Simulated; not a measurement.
# Al2C2As, PBE: a self-consistent calculation at fixed positions

Program: an electronic-structure code (development build), plane waves with its own PAW datasets. The cell is a crystal's, with a point defect. It was generated, and needn't be a real material.

## Input

Lengths are in Å, energies in eV and positions fractional. Keys for the starting density, mixing and convergence are left out.

```yaml
crystal:
  lattice:
    - [-2.499001, 0.000939, 2.499766]
    - [2.498604, 0.000533, 2.49937]
    - [-0.000406, 4.995416, 0.001471]
  atoms:
    - { symbol: Al, position: [0.966976, 0.957376, 0.010804] }
    - { symbol: Al, position: [0.500735, 0.486269, 0.494182] }
    - { symbol: C, position: [0.009466, 0.994295, 0.517458] }
    - { symbol: C, position: [0.505437, 0.533167, 0.006635] }
    - { symbol: As, position: [0.159977, 0.453675, 0.162192] }
kpoints:
  mp_grid: { grid: [5, 5, 4], shift: [0.5, 0.5, 0.0] }
magnetization:
  spin_polarized: false
scf:
  occupations: { method: fermi_dirac }
  lower_state_search: "off"
hamiltonian:
  pseudopotentials: { kind: paw }
  xc: pbe
basis:
  ecutwfc: 420
```

## Result

- Free energy: -6419.1040 eV per cell, -1283.8208 eV per atom (its zero depends on the PAW datasets)
- Energy extrapolated to zero smearing: -6419.0734 eV per cell
- Valence electrons: 29
- k-points at the start of the run: 51
- Spin: not polarised

Electrons near each atom are the smooth valence density's integral over a sphere (radii in Å: Al 1.40, C 1.06, As 1.40). The spheres may overlap, only waves up to 11 Å⁻¹ are summed, and the values aren't ionic charges.

| Atom | Electrons |
|---|---|
| Al 1 | 3.02 |
| Al 2 | 2.32 |
| C 3 | 3.41 |
| C 4 | 4.58 |
| As 5 | 16.14 |

Long-wave Fourier components of the smooth valence density, as its integral over the cell times exp(-iG·r), in electrons:

| h k l | d, Å | Re | Im |
|---|---|---|---|
| 0 0 1 | 4.995 | 6.68 | -10.8 |
| 1 0 0 | 3.535 | 5.96 | -9.25 |
| 0 1 0 | 3.534 | -10.6 | -2.35 |
| 1 0 1 | 2.886 | -8.08 | -8.25 |
| 0 1 1 | 2.885 | -11.1 | 7.41 |
| 0 1 -1 | 2.885 | -6.35 | -9.29 |
| 1 0 -1 | 2.885 | 6.13 | 0.18 |
| 1 1 0 | 2.500 | -2.81 | 5.35 |
| 1 -1 0 | 2.499 | 1.60 | 8.73 |
| 0 0 2 | 2.498 | -0.02 | -8.49 |
| 1 1 1 | 2.236 | 1.50 | 7.51 |
| 1 -1 1 | 2.235 | 5.80 | 6.35 |
| 1 1 -1 | 2.235 | -7.60 | -2.90 |
| 1 -1 -1 | 2.235 | -7.59 | 2.63 |

This state isn't known to be the ground state.
